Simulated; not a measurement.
# Cr4N4, PBE: a self-consistent calculation at fixed positions

Program: an electronic-structure code (development build), plane waves with its own PAW datasets. The cell is a slab in vacuum. It was generated, and needn't be a real material.

## Input

Lengths are in Å, energies in eV and positions fractional. Keys for the starting density, mixing and convergence are left out.

```yaml
crystal:
  lattice:
    - [3.017304, 0.0, 0.0]
    - [1.542949, 2.467454, 0.0]
    - [0.0, 0.0, 16.961471]
  atoms:
    - { symbol: Cr, position: [0.273308, 0.238732, 0.108559] }
    - { symbol: Cr, position: [0.675413, 0.518173, 0.238384] }
    - { symbol: Cr, position: [0.916406, 0.800526, 0.386192] }
    - { symbol: Cr, position: [0.29685, 0.147084, 0.523234] }
    - { symbol: "N", position: [0.517367, 0.656312, 0.04236] }
    - { symbol: "N", position: [0.936732, 0.879054, 0.174916] }
    - { symbol: "N", position: [0.232913, 0.24844, 0.309772] }
    - { symbol: "N", position: [0.684566, 0.503764, 0.46561] }
kpoints:
  mp_grid: { grid: [7, 7, 1], shift: [0.5, 0.5, 0.0] }
magnetization:
  spin_polarized: false
scf:
  occupations: { method: fermi_dirac }
  lower_state_search: "off"
hamiltonian:
  pseudopotentials: { kind: paw }
  xc: pbe
basis:
  ecutwfc: 420
```

## Result

- Free energy: -15045.6172 eV per cell, -1880.7021 eV per atom (its zero depends on the PAW datasets)
- Energy extrapolated to zero smearing: -15045.4448 eV per cell
- Valence electrons: 76
- k-points at the start of the run: 25
- Spin: not polarised

Electrons near each atom are the smooth valence density's integral over a sphere (radii in Å: Cr 1.40, N 1.02). The spheres may overlap, only waves up to 11 Å⁻¹ are summed, and the values aren't ionic charges.

| Atom | Electrons |
|---|---|
| Cr 1 | 14.40 |
| Cr 2 | 14.45 |
| Cr 3 | 14.02 |
| Cr 4 | 13.95 |
| N 5 | 4.66 |
| N 6 | 5.12 |
| N 7 | 5.00 |
| N 8 | 5.08 |

Long-wave Fourier components of the smooth valence density, as its integral over the cell times exp(-iG·r), in electrons:

| h k l | d, Å | Re | Im |
|---|---|---|---|
| 0 0 1 | 16.962 | -11.9 | -40.8 |
| 0 0 2 | 8.481 | 6.31 | -6.49 |
| 0 0 3 | 5.654 | -13.5 | -7.25 |
| 0 0 4 | 4.240 | 2.84 | -4.90 |
| 0 0 5 | 3.392 | -6.27 | 1.18 |
| 0 0 6 | 2.827 | -5.26 | -10.2 |
| 1 1 0 | 2.590 | -14.4 | -4.87 |
| 1 1 1 | 2.561 | 3.78 | 1.66 |
| 1 1 -1 | 2.561 | 5.47 | -5.37 |
| 1 0 0 | 2.558 | -1.12 | -3.27 |
| 1 0 1 | 2.530 | 0.29 | -4.09 |
| 1 0 -1 | 2.530 | -9.82 | 0.43 |
| 1 1 2 | 2.477 | -15.5 | 5.17 |
| 1 1 -2 | 2.477 | -1.51 | -4.48 |

This state isn't known to be the ground state.
